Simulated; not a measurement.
# Nb4Se8In, a composed functional: a self-consistent calculation at fixed positions

Program: an electronic-structure code (development build), plane waves with its own PAW datasets. The cell is a known structure type with other elements put in, then strained and with its atoms displaced. It was generated, and needn't be a real material.

## Input

Lengths are in Å, energies in eV and positions fractional. Keys for the starting density, mixing and convergence are left out.

```yaml
crystal:
  lattice:
    - [0.023581, 5.203889, 5.318807]
    - [5.293859, 0.011289, 5.331099]
    - [5.265515, 5.187837, 0.039633]
  atoms:
    - { symbol: Nb, position: [0.396557, 0.368546, 0.405541] }
    - { symbol: Nb, position: [0.794038, 0.414237, 0.382234] }
    - { symbol: Nb, position: [0.368487, 0.405158, 0.816811] }
    - { symbol: Nb, position: [0.416873, 0.795527, 0.404006] }
    - { symbol: Se, position: [0.618477, 0.638322, 0.648404] }
    - { symbol: Se, position: [0.088269, 0.650201, 0.634467] }
    - { symbol: Se, position: [0.641206, 0.616352, 0.082626] }
    - { symbol: Se, position: [0.655129, 0.054154, 0.622453] }
    - { symbol: Se, position: [0.150195, 0.134675, 0.120977] }
    - { symbol: Se, position: [0.579299, 0.163959, 0.133058] }
    - { symbol: Se, position: [0.112542, 0.148042, 0.605551] }
    - { symbol: Se, position: [0.12724, 0.590754, 0.137102] }
    - { symbol: In, position: [0.014824, 0.013889, 0.989177] }
kpoints:
  mp_grid: { grid: [3, 3, 3], shift: [0.0, 0.5, 0.5] }
magnetization:
  spin_polarized: false
scf:
  occupations: { method: fermi_dirac }
  lower_state_search: "off"
hamiltonian:
  pseudopotentials: { kind: paw }
  xc:
    exchange: { pbe: { weight: 1.0, kappa: 0.627, mu: 0.1622 } }
    correlation: lda
basis:
  ecutwfc: 420
```

## Result

- Free energy: -67645.1454 eV per cell, -5203.4727 eV per atom (its zero depends on the PAW datasets)
- Energy extrapolated to zero smearing: -67645.0221 eV per cell
- Valence electrons: 193
- k-points at the start of the run: 14
- Spin: not polarised

Electrons near each atom are the smooth valence density's integral over a sphere (radii in Å: Nb 1.40, Se 1.40, In 1.40). The spheres may overlap, only waves up to 11 Å⁻¹ are summed, and the values aren't ionic charges.

| Atom | Electrons |
|---|---|
| Nb 1 | 11.32 |
| Nb 2 | 11.35 |
| Nb 3 | 11.36 |
| Nb 4 | 11.39 |
| Se 5 | 15.28 |
| Se 6 | 15.22 |
| Se 7 | 15.20 |
| Se 8 | 15.06 |
| Se 9 | 15.26 |
| Se 10 | 15.18 |
| Se 11 | 15.26 |
| Se 12 | 15.17 |
| In 13 | 11.77 |

Long-wave Fourier components of the smooth valence density, as its integral over the cell times exp(-iG·r), in electrons:

| h k l | d, Å | Re | Im |
|---|---|---|---|
| 1 1 1 | 6.095 | -6.43 | 5.38 |
| 0 1 0 | 6.077 | -13.0 | -9.57 |
| 1 0 0 | 6.059 | -10.2 | -9.67 |
| 0 0 1 | 6.034 | -8.36 | -6.26 |
| 1 1 0 | 5.305 | 4.90 | -1.83 |
| 0 1 1 | 5.268 | -2.82 | -1.09 |
| 1 0 1 | 5.190 | 9.21 | -0.48 |
| 1 2 1 | 3.756 | 13.7 | -12.7 |
| 1 0 -1 | 3.720 | 11.6 | -7.72 |
| 2 1 1 | 3.720 | 12.4 | 1.64 |
| 0 1 -1 | 3.700 | 13.3 | -8.65 |
| 1 -1 0 | 3.699 | 17.7 | 0.76 |
| 1 1 2 | 3.695 | 12.7 | 0.21 |
| 2 2 1 | 3.203 | 16.7 | 10.4 |

This state isn't known to be the ground state.
